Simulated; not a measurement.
# Rb4Hg4F12, r2SCAN: a self-consistent calculation at fixed positions

Program: an electronic-structure code (development build), plane waves with its own PAW datasets. The cell is strained, with displaced atoms. It was generated, and needn't be a real material.

## Input

Lengths are in Å, energies in eV and positions fractional. Keys for the starting density, mixing and convergence are left out.

```yaml
crystal:
  lattice:
    - [9.065513, 0.002908, 0.120703]
    - [0.002908, 8.926711, 0.044861]
    - [0.060352, 0.022431, 4.609057]
  atoms:
    - { symbol: Rb, position: [0.989872, 0.004648, 0.011574] }
    - { symbol: Rb, position: [0.974971, 0.490267, 0.999342] }
    - { symbol: Rb, position: [0.492097, 0.011781, 0.01993] }
    - { symbol: Rb, position: [0.513241, 0.505196, 0.023345] }
    - { symbol: Hg, position: [0.258084, 0.229918, 0.491435] }
    - { symbol: Hg, position: [0.257542, 0.758791, 0.527868] }
    - { symbol: Hg, position: [0.754853, 0.282995, 0.505617] }
    - { symbol: Hg, position: [0.769267, 0.776701, 0.474048] }
    - { symbol: F, position: [0.003977, 0.24022, 0.489863] }
    - { symbol: F, position: [0.991665, 0.744073, 0.502934] }
    - { symbol: F, position: [0.491774, 0.252175, 0.501499] }
    - { symbol: F, position: [0.515867, 0.772142, 0.568347] }
    - { symbol: F, position: [0.267246, 0.999127, 0.497566] }
    - { symbol: F, position: [0.246406, 0.506199, 0.462583] }
    - { symbol: F, position: [0.771362, 0.022707, 0.48188] }
    - { symbol: F, position: [0.711139, 0.509137, 0.504564] }
    - { symbol: F, position: [0.270935, 0.259409, 0.021953] }
    - { symbol: F, position: [0.259693, 0.759985, 0.004758] }
    - { symbol: F, position: [0.76128, 0.245257, 0.005093] }
    - { symbol: F, position: [0.75727, 0.743535, 0.991206] }
kpoints:
  mp_grid: { grid: [2, 2, 4], shift: [0.0, 0.5, 0.5] }
magnetization:
  spin_polarized: false
scf:
  occupations: { method: fermi_dirac }
  lower_state_search: "off"
hamiltonian:
  pseudopotentials: { kind: paw }
  xc: r2scan
basis:
  ecutwfc: 500
```

## Result

- Free energy: -78147.6279 eV per cell, -3907.3814 eV per atom (its zero depends on the PAW datasets)
- Energy extrapolated to zero smearing: -78147.6279 eV per cell
- Valence electrons: 200
- k-points at the start of the run: 8
- Spin: not polarised

Electrons near each atom are the smooth valence density's integral over a sphere (radii in Å: Rb 1.40, Hg 1.40, F 0.96). The spheres may overlap, only waves up to 11 Å⁻¹ are summed, and the values aren't ionic charges.

| Atom | Electrons |
|---|---|
| Rb 1 | 7.44 |
| Rb 2 | 7.44 |
| Rb 3 | 7.44 |
| Rb 4 | 7.44 |
| Hg 5 | 18.53 |
| Hg 6 | 18.40 |
| Hg 7 | 18.46 |
| Hg 8 | 18.50 |
| F 9 | 6.69 |
| F 10 | 6.72 |
| F 11 | 6.71 |
| F 12 | 6.67 |
| F 13 | 6.76 |
| F 14 | 6.66 |
| F 15 | 6.70 |
| F 16 | 6.72 |
| F 17 | 6.70 |
| F 18 | 6.69 |
| F 19 | 6.69 |
| F 20 | 6.69 |

Long-wave Fourier components of the smooth valence density, as the integral over the cell of the density times exp(-iG·r), in electrons:

| h k l | d, Å | Re | Im |
|---|---|---|---|
| 1 0 0 | 9.063 | -0.99 | 2.26 |
| 0 1 0 | 8.926 | 3.53 | -1.14 |
| 1 1 0 | 6.361 | 0.67 | -3.90 |
| 1 -1 0 | 6.358 | 1.69 | -6.73 |
| 0 0 1 | 4.608 | -63.7 | -2.83 |
| 2 0 0 | 4.532 | -63.2 | 13.6 |
| 0 2 0 | 4.463 | -61.7 | 6.79 |
| 1 0 1 | 4.152 | 0.70 | -0.97 |
| 0 1 1 | 4.111 | -7.92 | 0.40 |
| 0 1 -1 | 4.078 | 1.77 | 0.30 |
| 1 0 -1 | 4.064 | -1.88 | 3.44 |
| 2 1 0 | 4.041 | -0.95 | 6.44 |
| 2 -1 0 | 4.040 | -1.23 | 7.73 |
| 1 2 0 | 4.005 | -10.6 | 1.04 |

This state isn't known to be the ground state.
